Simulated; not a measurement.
# Se3In8, r2SCAN: a self-consistent calculation at fixed positions

Program: an electronic-structure code (development build), plane waves with its own PAW datasets. The cell is a crystal's, with a point defect. It was generated, and needn't be a real material.

## Input

Lengths are in Å, energies in eV and positions fractional. Keys for the starting density, mixing and convergence are left out.

```yaml
crystal:
  lattice:
    - [-3.460964, 0.051694, 3.414906]
    - [3.524033, -6.651785, 3.374587]
    - [3.458873, 6.690012, 3.516202]
  atoms:
    - { symbol: Se, position: [0.005253, 0.992479, 0.992528] }
    - { symbol: Se, position: [0.486493, 0.99757, 0.495929] }
    - { symbol: Se, position: [0.503164, 0.486358, 0.997972] }
    - { symbol: In, position: [0.003944, 0.113438, 0.356724] }
    - { symbol: In, position: [0.010116, 0.630372, 0.869019] }
    - { symbol: In, position: [0.500525, 0.118112, 0.85901] }
    - { symbol: In, position: [0.502014, 0.63267, 0.376] }
    - { symbol: In, position: [0.002386, 0.366449, 0.12504] }
    - { symbol: In, position: [0.988899, 0.867497, 0.622141] }
    - { symbol: In, position: [0.470003, 0.382961, 0.616235] }
    - { symbol: In, position: [0.519904, 0.874563, 0.113835] }
kpoints:
  mp_grid: { grid: [4, 3, 3], shift: [0.0, 0.5, 0.0] }
magnetization:
  spin_polarized: false
scf:
  occupations: { method: fermi_dirac }
  lower_state_search: "off"
hamiltonian:
  pseudopotentials: { kind: paw }
  xc: r2scan
basis:
  ecutwfc: 500
```

## Result

- Free energy: -61328.5197 eV per cell, -5575.3200 eV per atom (its zero depends on the PAW datasets)
- Energy extrapolated to zero smearing: -61328.4517 eV per cell
- Valence electrons: 152
- k-points at the start of the run: 19
- Spin: not polarised

Electrons near each atom are the smooth valence density's integral over a sphere (radii in Å: Se 1.40, In 1.40). The spheres may overlap, only waves up to 11 Å⁻¹ are summed, and the values aren't ionic charges.

| Atom | Electrons |
|---|---|
| Se 1 | 15.07 |
| Se 2 | 15.03 |
| Se 3 | 15.00 |
| In 4 | 11.36 |
| In 5 | 11.35 |
| In 6 | 11.39 |
| In 7 | 11.33 |
| In 8 | 11.35 |
| In 9 | 11.36 |
| In 10 | 11.32 |
| In 11 | 11.41 |

Long-wave Fourier components of the smooth valence density, as its integral over the cell times exp(-iG·r), in electrons:

| h k l | d, Å | Re | Im |
|---|---|---|---|
| 0 0 1 | 7.934 | 14.7 | 0.73 |
| 0 1 0 | 7.872 | 16.2 | 1.72 |
| 0 1 -1 | 6.670 | -11.5 | -0.99 |
| 0 1 1 | 4.905 | -13.5 | -2.06 |
| 1 0 0 | 4.861 | -13.3 | -2.14 |
| 1 -1 0 | 4.180 | 15.6 | -0.02 |
| 1 0 1 | 4.148 | 15.4 | 1.63 |
| 1 0 -1 | 4.141 | 12.0 | 2.81 |
| 1 1 0 | 4.093 | 10.8 | 2.20 |
| 0 1 -2 | 4.062 | 11.8 | -0.41 |
| 0 2 -1 | 4.037 | 11.3 | 2.20 |
| 1 -1 1 | 3.969 | 37.1 | -0.83 |
| 0 0 2 | 3.967 | 36.0 | 1.87 |
| 0 2 0 | 3.936 | 37.3 | 3.77 |

This state isn't known to be the ground state.
